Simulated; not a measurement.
# K2LiAlF6, PBE: a self-consistent calculation at fixed positions

Program: an electronic-structure code (development build), plane waves with its own PAW datasets. The cell is strained, with displaced atoms. It was generated, and needn't be a real material.

## Input

Lengths are in Å, energies in eV and positions fractional. Keys for the starting density, mixing and convergence are left out.

```yaml
crystal:
  lattice:
    - [-0.025307, 3.95415, 3.982184]
    - [3.97629, -0.001555, 3.958433]
    - [4.00183, 3.955938, -0.027095]
  atoms:
    - { symbol: K, position: [0.228695, 0.314365, 0.248468] }
    - { symbol: K, position: [0.789125, 0.711677, 0.765202] }
    - { symbol: Li, position: [0.483793, 0.538315, 0.491085] }
    - { symbol: Al, position: [0.988312, 0.010436, 0.008611] }
    - { symbol: F, position: [0.758228, 0.260845, 0.20279] }
    - { symbol: F, position: [0.218042, 0.773352, 0.264348] }
    - { symbol: F, position: [0.23908, 0.810216, 0.738061] }
    - { symbol: F, position: [0.726714, 0.233546, 0.762505] }
    - { symbol: F, position: [0.243686, 0.212667, 0.788128] }
    - { symbol: F, position: [0.76883, 0.690584, 0.252055] }
kpoints:
  mp_grid: { grid: [4, 4, 4], shift: [0.5, 0.5, 0.5] }
magnetization:
  spin_polarized: false
scf:
  occupations: { method: fermi_dirac }
  lower_state_search: "off"
hamiltonian:
  pseudopotentials: { kind: paw }
  xc: pbe
basis:
  ecutwfc: 420
```

## Result

- Free energy: -8682.0008 eV per cell, -868.2001 eV per atom (its zero depends on the PAW datasets)
- Energy extrapolated to zero smearing: -8682.0008 eV per cell
- Valence electrons: 66
- k-points at the start of the run: 32
- Spin: not polarised

Electrons near each atom are the smooth valence density's integral over a sphere (radii in Å: K 1.40, Li 1.40, Al 1.40, F 0.96). The spheres may overlap, only waves up to 11 Å⁻¹ are summed, and the values aren't ionic charges.

| Atom | Electrons |
|---|---|
| K 1 | 7.90 |
| K 2 | 7.89 |
| Li 3 | 3.58 |
| Al 4 | 3.42 |
| F 5 | 6.77 |
| F 6 | 6.75 |
| F 7 | 6.74 |
| F 8 | 6.72 |
| F 9 | 6.76 |
| F 10 | 6.73 |

Long-wave Fourier components of the smooth valence density, as its integral over the cell times exp(-iG·r), in electrons:

| h k l | d, Å | Re | Im |
|---|---|---|---|
| 0 0 1 | 4.617 | 2.46 | -0.09 |
| 1 0 0 | 4.614 | 3.66 | -0.25 |
| 0 1 0 | 4.578 | -2.53 | 0.04 |
| 1 1 1 | 4.575 | -0.01 | -0.38 |
| 0 1 1 | 4.002 | 3.31 | 2.31 |
| 1 1 0 | 3.984 | 2.98 | -2.64 |
| 1 0 1 | 3.956 | 2.90 | 0.78 |
| 1 0 -1 | 2.841 | 1.06 | 3.64 |
| 1 1 2 | 2.813 | 1.15 | -3.49 |
| 1 -1 0 | 2.813 | -0.30 | -7.13 |
| 0 1 -1 | 2.808 | 0.33 | -10.3 |
| 2 1 1 | 2.806 | 0.83 | -6.05 |
| 1 2 1 | 2.805 | 1.59 | -4.49 |
| 0 1 2 | 2.418 | -1.88 | -0.25 |

This state isn't known to be the ground state.
